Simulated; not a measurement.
# W4Mg4K2Cu2O4, BLYP +U: a self-consistent calculation at fixed positions

Program: an electronic-structure code (development build), plane waves with its own PAW datasets. The cell is a stack of two films. It was generated, and needn't be a real material.

## Input

Lengths are in Å, energies in eV and positions fractional. Keys for the starting density, mixing and convergence are left out.

```yaml
crystal:
  lattice:
    - [5.099872, 0.145168, 0.07787]
    - [0.167465, 5.654235, -0.002851]
    - [0.210212, -0.006672, 13.804248]
  atoms:
    - { symbol: W, position: [0.618092, 0.063135, 0.228739] }
    - { symbol: W, position: [0.617399, 0.042064, 0.534501] }
    - { symbol: W, position: [0.112733, 0.683864, 0.229132] }
    - { symbol: W, position: [0.111495, 0.700738, 0.534531] }
    - { symbol: Mg, position: [0.601003, 0.553036, 0.073354] }
    - { symbol: Mg, position: [0.63027, 0.574206, 0.383033] }
    - { symbol: Mg, position: [0.127294, 0.20197, 0.074595] }
    - { symbol: Mg, position: [0.120058, 0.193853, 0.3766] }
    - { symbol: K, position: [0.965432, 0.57866, 0.898714] }
    - { symbol: K, position: [0.457364, 0.656803, 0.703603] }
    - { symbol: Cu, position: [0.960532, 0.129816, 0.807306] }
    - { symbol: Cu, position: [0.453345, 0.110282, 0.803905] }
    - { symbol: O, position: [0.708986, 0.966924, 0.835903] }
    - { symbol: O, position: [0.20771, 0.324441, 0.776949] }
    - { symbol: O, position: [0.70007, 0.334096, 0.777571] }
    - { symbol: O, position: [0.234872, 0.944113, 0.833831] }
kpoints:
  mp_grid: { grid: [4, 3, 2], shift: [0.0, 0.0, 0.5] }
magnetization:
  spin_polarized: false
scf:
  occupations: { method: methfessel_paxton, width: 0.0294 }
  lower_state_search: "off"
hamiltonian:
  pseudopotentials: { kind: paw }
  xc: blyp
  hubbard:
    projectors: all-electron-ortho-atomic
    sites: [{ species: Cu, l: d, u_eff: 1.54 }]
basis:
  ecutwfc: 420
```

## Result

- Free energy: -67949.6610 eV per cell, -4246.8538 eV per atom (its zero depends on the PAW datasets)
- Energy extrapolated to zero smearing: -67949.6606 eV per cell
- Valence electrons: 176
- k-points at the start of the run: 12
- Spin: not polarised

Electrons near each atom are the smooth valence density's integral over a sphere (radii in Å: W 1.40, Mg 1.40, K 1.40, Cu 1.40, O 0.95). The spheres may overlap, only waves up to 11 Å⁻¹ are summed, and the values aren't ionic charges.

| Atom | Electrons |
|---|---|
| W 1 | 11.81 |
| W 2 | 11.84 |
| W 3 | 11.81 |
| W 4 | 11.88 |
| Mg 5 | 8.71 |
| Mg 6 | 8.69 |
| Mg 7 | 8.69 |
| Mg 8 | 8.69 |
| K 9 | 7.93 |
| K 10 | 7.98 |
| Cu 11 | 21.01 |
| Cu 12 | 22.04 |
| O 13 | 5.99 |
| O 14 | 5.76 |
| O 15 | 5.67 |
| O 16 | 5.96 |

Eigenvalues of the Hubbard occupation matrices (for one spin):

- Cu 11 3d: 0.64 0.96 0.99 0.99 0.99
- Cu 12 3d: 0.63 0.96 0.98 0.99 0.99

Long-wave Fourier components of the smooth valence density, as its integral over the cell times exp(-iG·r), in electrons:

| h k l | d, Å | Re | Im |
|---|---|---|---|
| 0 0 1 | 13.799 | 5.68 | 27.4 |
| 0 0 2 | 6.900 | -37.5 | 27.0 |
| 0 1 0 | 5.647 | 23.2 | -16.4 |
| 0 1 -1 | 5.231 | -18.6 | -36.8 |
| 0 1 1 | 5.222 | 21.1 | 5.31 |
| 1 0 0 | 5.092 | -0.81 | -1.37 |
| 1 0 1 | 4.825 | 7.62 | -3.56 |
| 1 0 -1 | 4.730 | 4.31 | 3.47 |
| 0 0 3 | 4.600 | -53.3 | -21.2 |
| 0 1 -2 | 4.375 | -38.9 | 4.76 |
| 0 1 2 | 4.365 | -0.63 | 33.9 |
| 1 0 2 | 4.158 | 3.94 | 12.8 |
| 1 0 -2 | 4.038 | 9.56 | -7.17 |
| 1 1 0 | 3.896 | -5.46 | 0.66 |

This state isn't known to be the ground state.
